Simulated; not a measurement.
# Pb2Ge2Li4Se8, BLYP: a self-consistent calculation at fixed positions

Program: an electronic-structure code (development build), plane waves with its own PAW datasets. The cell is a known structure type with other elements put in, at an estimated volume. It was generated, and needn't be a real material.

## Input

Lengths are in Å, energies in eV and positions fractional. Keys for the starting density, mixing and convergence are left out.

```yaml
crystal:
  lattice:
    - [8.185619, 0.0, 0.0]
    - [0.0, 7.246601, 0.0]
    - [0.0, 0.0, 6.737738]
  atoms:
    - { symbol: Pb, position: [0.0, 0.85255, 0.37172] }
    - { symbol: Pb, position: [0.5, 0.14745, 0.87172] }
    - { symbol: Ge, position: [0.5, 0.82613, 0.37507] }
    - { symbol: Ge, position: [0.0, 0.17387, 0.87507] }
    - { symbol: Li, position: [0.7546, 0.6689, 0.877] }
    - { symbol: Li, position: [0.7454, 0.3311, 0.377] }
    - { symbol: Li, position: [0.2454, 0.6689, 0.877] }
    - { symbol: Li, position: [0.2546, 0.3311, 0.377] }
    - { symbol: Se, position: [0.0, 0.86589, 0.77174] }
    - { symbol: Se, position: [0.5, 0.13411, 0.27174] }
    - { symbol: Se, position: [0.72929, 0.66872, 0.25376] }
    - { symbol: Se, position: [0.77071, 0.33128, 0.75376] }
    - { symbol: Se, position: [0.27071, 0.66872, 0.25376] }
    - { symbol: Se, position: [0.22929, 0.33128, 0.75376] }
    - { symbol: Se, position: [0.5, 0.80719, 0.72108] }
    - { symbol: Se, position: [0.0, 0.19281, 0.22108] }
kpoints:
  mp_grid: { grid: [3, 3, 3], shift: [0.5, 0.0, 0.5] }
magnetization:
  spin_polarized: false
scf:
  occupations: { method: fermi_dirac, width: 0.1379 }
  lower_state_search: "off"
hamiltonian:
  pseudopotentials: { kind: paw }
  xc: blyp
basis:
  ecutwfc: 420
```

## Result

- Free energy: -77150.8587 eV per cell, -4821.9287 eV per atom (its zero depends on the PAW datasets)
- Energy extrapolated to zero smearing: -77150.7997 eV per cell
- Valence electrons: 196
- k-points at the start of the run: 8
- Spin: not polarised

Electrons near each atom are the smooth valence density's integral over a sphere (radii in Å: Pb 1.40, Ge 1.40, Li 1.40, Se 1.40). The spheres may overlap, only waves up to 11 Å⁻¹ are summed, and the values aren't ionic charges.

| Atom | Electrons |
|---|---|
| Pb 1 | 12.12 |
| Pb 2 | 12.12 |
| Ge 3 | 13.21 |
| Ge 4 | 13.21 |
| Li 5 | 2.78 |
| Li 6 | 2.78 |
| Li 7 | 2.78 |
| Li 8 | 2.78 |
| Se 9 | 15.17 |
| Se 10 | 15.17 |
| Se 11 | 15.18 |
| Se 12 | 15.18 |
| Se 13 | 15.18 |
| Se 14 | 15.18 |
| Se 15 | 15.18 |
| Se 16 | 15.18 |

Long-wave Fourier components of the smooth valence density, as its integral over the cell times exp(-iG·r), in electrons:

| h k l | d, Å | Re | Im |
|---|---|---|---|
| 0 1 0 | 7.247 | 22.6 | 0.00 |
| 1 1 0 | 5.426 | 0.00 | -15.1 |
| 1 -1 0 | 5.426 | 0.00 | 15.1 |
| 1 0 1 | 5.202 | 10.9 | 8.73 |
| 1 0 -1 | 5.202 | 10.9 | -8.73 |
| 0 1 1 | 4.934 | 23.7 | -23.8 |
| 0 1 -1 | 4.934 | -23.7 | -23.8 |
| 1 1 1 | 4.226 | 3.02 | 3.49 |
| 1 1 -1 | 4.226 | 3.02 | -3.49 |
| 1 -1 1 | 4.226 | 3.02 | 3.49 |
| 1 -1 -1 | 4.226 | 3.02 | -3.49 |
| 2 0 0 | 4.093 | 34.2 | 0.00 |
| 0 2 0 | 3.623 | -68.0 | 0.00 |
| 2 1 0 | 3.564 | 71.5 | 0.00 |

This state isn't known to be the ground state.
